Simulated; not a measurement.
# ReBr5ClK2, PBEsol: a self-consistent calculation at fixed positions

Program: an electronic-structure code (development build), plane waves with its own PAW datasets. The cell is a crystal's, with a point defect. It was generated, and needn't be a real material.

## Input

Lengths are in Å, energies in eV and positions fractional. Keys for the starting density, mixing and convergence are left out.

```yaml
crystal:
  lattice:
    - [-0.000255, 5.068103, 5.068627]
    - [5.068412, -0.000488, 5.06886]
    - [5.067841, 5.067765, 8.2e-05]
  atoms:
    - { symbol: Re, position: [0.998608, 0.01164, 0.997278] }
    - { symbol: Br, position: [0.768095, 0.236407, 0.236477] }
    - { symbol: Br, position: [0.241744, 0.762031, 0.222944] }
    - { symbol: Cl, position: [0.242297, 0.756083, 0.768686] }
    - { symbol: Br, position: [0.779023, 0.236237, 0.753401] }
    - { symbol: Br, position: [0.240088, 0.249583, 0.757803] }
    - { symbol: Br, position: [0.771373, 0.745484, 0.252474] }
    - { symbol: K, position: [0.255657, 0.243451, 0.248339] }
    - { symbol: K, position: [0.738377, 0.754022, 0.745727] }
kpoints:
  mp_grid: { grid: [3, 3, 3], shift: [0.0, 0.0, 0.0] }
magnetization:
  spin_polarized: false
scf:
  occupations: { method: fermi_dirac }
  lower_state_search: "off"
hamiltonian:
  pseudopotentials: { kind: paw }
  xc: pbesol
basis:
  ecutwfc: 420
```

## Result

- Free energy: -28520.7256 eV per cell, -3168.9695 eV per atom (its zero depends on the PAW datasets)
- Energy extrapolated to zero smearing: -28520.5972 eV per cell
- Valence electrons: 75
- k-points at the start of the run: 14
- Spin: not polarised

Electrons near each atom are the smooth valence density's integral over a sphere (radii in Å: Re 1.40, Br 1.40, Cl 1.28, K 1.40). The spheres may overlap, only waves up to 11 Å⁻¹ are summed, and the values aren't ionic charges.

| Atom | Electrons |
|---|---|
| Re 1 | 13.86 |
| Br 2 | 6.21 |
| Br 3 | 6.20 |
| Cl 4 | 6.20 |
| Br 5 | 6.21 |
| Br 6 | 6.16 |
| Br 7 | 6.12 |
| K 8 | 7.79 |
| K 9 | 7.79 |

Long-wave Fourier components of the smooth valence density, as its integral over the cell times exp(-iG·r), in electrons:

| h k l | d, Å | Re | Im |
|---|---|---|---|
| 0 1 0 | 5.853 | 14.4 | -0.49 |
| 1 0 0 | 5.853 | 15.0 | -0.42 |
| 1 1 1 | 5.852 | 16.1 | -0.26 |
| 0 0 1 | 5.852 | 14.8 | 0.58 |
| 1 1 0 | 5.069 | 8.49 | -1.64 |
| 0 1 1 | 5.068 | 7.87 | -0.43 |
| 1 0 1 | 5.068 | 8.77 | -1.54 |
| 1 2 1 | 3.584 | 12.9 | -0.05 |
| 1 -1 0 | 3.584 | 13.1 | 1.47 |
| 0 1 -1 | 3.584 | 14.2 | -0.51 |
| 2 1 1 | 3.584 | 14.4 | 0.94 |
| 1 0 -1 | 3.584 | 13.0 | -1.03 |
| 1 1 2 | 3.583 | 13.3 | -0.42 |
| 1 2 0 | 3.057 | 8.26 | -0.53 |

This state isn't known to be the ground state.
